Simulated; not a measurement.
# Ir6P10, r2SCAN: a self-consistent calculation at fixed positions

Program: an electronic-structure code (development build), plane waves with its own PAW datasets. The cell is a known structure type with other elements put in, at an estimated volume. It was generated, and needn't be a real material.

## Input

Lengths are in Å, energies in eV and positions fractional. Keys for the starting density, mixing and convergence are left out.

```yaml
crystal:
  lattice:
    - [0.0, 0.0, 5.237217]
    - [5.030483, -5.030483, 2.618608]
    - [5.030483, 5.030483, -2.618608]
  atoms:
    - { symbol: Ir, position: [0.657, 0.5, 0.814] }
    - { symbol: Ir, position: [0.157, 0.186, 0.5] }
    - { symbol: Ir, position: [0.343, 0.5, 0.186] }
    - { symbol: Ir, position: [0.843, 0.814, 0.5] }
    - { symbol: Ir, position: [0.25, 0.0, 0.0] }
    - { symbol: Ir, position: [0.75, 0.0, 0.0] }
    - { symbol: P, position: [0.219, 0.864, 0.302] }
    - { symbol: P, position: [0.083, 0.698, 0.864] }
    - { symbol: P, position: [0.781, 0.136, 0.698] }
    - { symbol: P, position: [0.917, 0.302, 0.136] }
    - { symbol: P, position: [0.281, 0.302, 0.864] }
    - { symbol: P, position: [0.417, 0.864, 0.698] }
    - { symbol: P, position: [0.719, 0.698, 0.136] }
    - { symbol: P, position: [0.583, 0.136, 0.302] }
    - { symbol: P, position: [0.75, 0.5, 0.5] }
    - { symbol: P, position: [0.25, 0.5, 0.5] }
kpoints:
  mp_grid: { grid: [4, 3, 3], shift: [0.5, 0.5, 0.5] }
magnetization:
  spin_polarized: false
scf:
  occupations: { method: cold, width: 0.0264 }
  lower_state_search: "off"
hamiltonian:
  pseudopotentials: { kind: paw }
  xc: r2scan
basis:
  ecutwfc: 500
```

## Result

- Free energy: -79274.6686 eV per cell, -4954.6668 eV per atom (its zero depends on the PAW datasets)
- Energy extrapolated to zero smearing: -79274.6683 eV per cell
- Valence electrons: 152
- k-points at the start of the run: 12
- Spin: not polarised

Electrons near each atom are the smooth valence density's integral over a sphere (radii in Å: Ir 1.40, P 1.39). The spheres may overlap, only waves up to 11 Å⁻¹ are summed, and the values aren't ionic charges.

| Atom | Electrons |
|---|---|
| Ir 1 | 15.82 |
| Ir 2 | 15.82 |
| Ir 3 | 15.82 |
| Ir 4 | 15.82 |
| Ir 5 | 16.03 |
| Ir 6 | 16.03 |
| P 7 | 4.25 |
| P 8 | 4.25 |
| P 9 | 4.25 |
| P 10 | 4.25 |
| P 11 | 4.25 |
| P 12 | 4.25 |
| P 13 | 4.25 |
| P 14 | 4.25 |
| P 15 | 4.46 |
| P 16 | 4.46 |

Long-wave Fourier components of the smooth valence density, as its integral over the cell times exp(-iG·r), in electrons:

| h k l | d, Å | Re | Im |
|---|---|---|---|
| 0 0 1 | 7.114 | 9.30 | 0.00 |
| 0 1 0 | 7.114 | 9.30 | 0.00 |
| 0 1 -1 | 5.030 | 7.10 | 0.00 |
| 0 1 1 | 5.030 | 7.09 | 0.00 |
| 0 0 2 | 3.557 | 25.9 | 0.00 |
| 0 2 0 | 3.557 | 25.9 | 0.00 |
| 1 0 1 | 3.413 | -28.6 | 0.00 |
| 1 -1 0 | 3.413 | 28.6 | 0.00 |
| 1 0 -2 | 3.413 | 28.5 | 0.00 |
| 1 1 -2 | 3.413 | -28.5 | 0.00 |
| 1 2 -1 | 3.413 | 28.5 | 0.00 |
| 1 -1 -1 | 3.413 | -28.5 | 0.00 |
| 1 1 1 | 3.413 | 28.5 | 0.00 |
| 1 2 0 | 3.413 | -28.5 | 0.00 |

This state isn't known to be the ground state.
